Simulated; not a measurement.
# TlHo3, r2SCAN: a self-consistent calculation at fixed positions

Program: an electronic-structure code (development build), plane waves with its own PAW datasets. The cell is a known structure type with other elements put in, at an estimated volume. It was generated, and needn't be a real material.

## Input

Lengths are in Å, energies in eV and positions fractional. Keys for the starting density, mixing and convergence are left out.

```yaml
crystal:
  lattice:
    - [0.0, 4.011112, 4.011112]
    - [4.011112, 0.0, 4.011112]
    - [4.011112, 4.011112, 0.0]
  atoms:
    - { symbol: Tl, position: [0.0, 0.0, 0.0] }
    - { symbol: Ho, position: [0.25, 0.25, 0.25] }
    - { symbol: Ho, position: [0.75, 0.75, 0.75] }
    - { symbol: Ho, position: [0.5, 0.5, 0.5] }
kpoints:
  mp_grid: { grid: [4, 4, 4], shift: [0.0, 0.0, 0.0] }
magnetization:
  spin_polarized: false
scf:
  occupations: { method: gaussian, width: 0.0236 }
  lower_state_search: standard
hamiltonian:
  pseudopotentials: { kind: paw }
  xc: r2scan
basis:
  ecutwfc: 500
```

## Result

- Free energy: -45442.3224 eV per cell, -11360.5806 eV per atom (its zero depends on the PAW datasets)
- Energy extrapolated to zero smearing: -45442.3097 eV per cell
- Valence electrons: 76
- k-points at the start of the run: 36 (the crystal's symmetry wasn't imposed)
- Spin: not polarised

Electrons near each atom are the smooth valence density's integral over a sphere (radii in Å: Tl 1.40, Ho 1.40). The spheres may overlap, only waves up to 11 Å⁻¹ are summed, and the values aren't ionic charges.

| Atom | Electrons |
|---|---|
| Tl 1 | 11.28 |
| Ho 2 | 18.83 |
| Ho 3 | 18.83 |
| Ho 4 | 18.89 |

Long-wave Fourier components of the smooth valence density, as its integral over the cell times exp(-iG·r), in electrons:

| h k l | d, Å | Re | Im |
|---|---|---|---|
| 0 0 1 | 4.632 | -7.04 | 0.00 |
| 0 1 0 | 4.632 | -7.04 | 0.00 |
| 1 0 0 | 4.632 | -7.04 | 0.00 |
| 1 1 1 | 4.632 | -7.04 | 0.00 |
| 0 1 1 | 4.011 | -6.90 | 0.00 |
| 1 0 1 | 4.011 | -6.90 | 0.00 |
| 1 1 0 | 4.011 | -6.90 | 0.00 |
| 0 1 -1 | 2.836 | 45.5 | 0.00 |
| 1 0 -1 | 2.836 | 45.5 | 0.00 |
| 1 1 2 | 2.836 | 45.5 | 0.00 |
| 1 2 1 | 2.836 | 45.5 | 0.00 |
| 1 -1 0 | 2.836 | 45.5 | 0.00 |
| 2 1 1 | 2.836 | 45.5 | 0.00 |
| 0 1 2 | 2.419 | -6.37 | 0.00 |

This state isn't known to be the ground state.
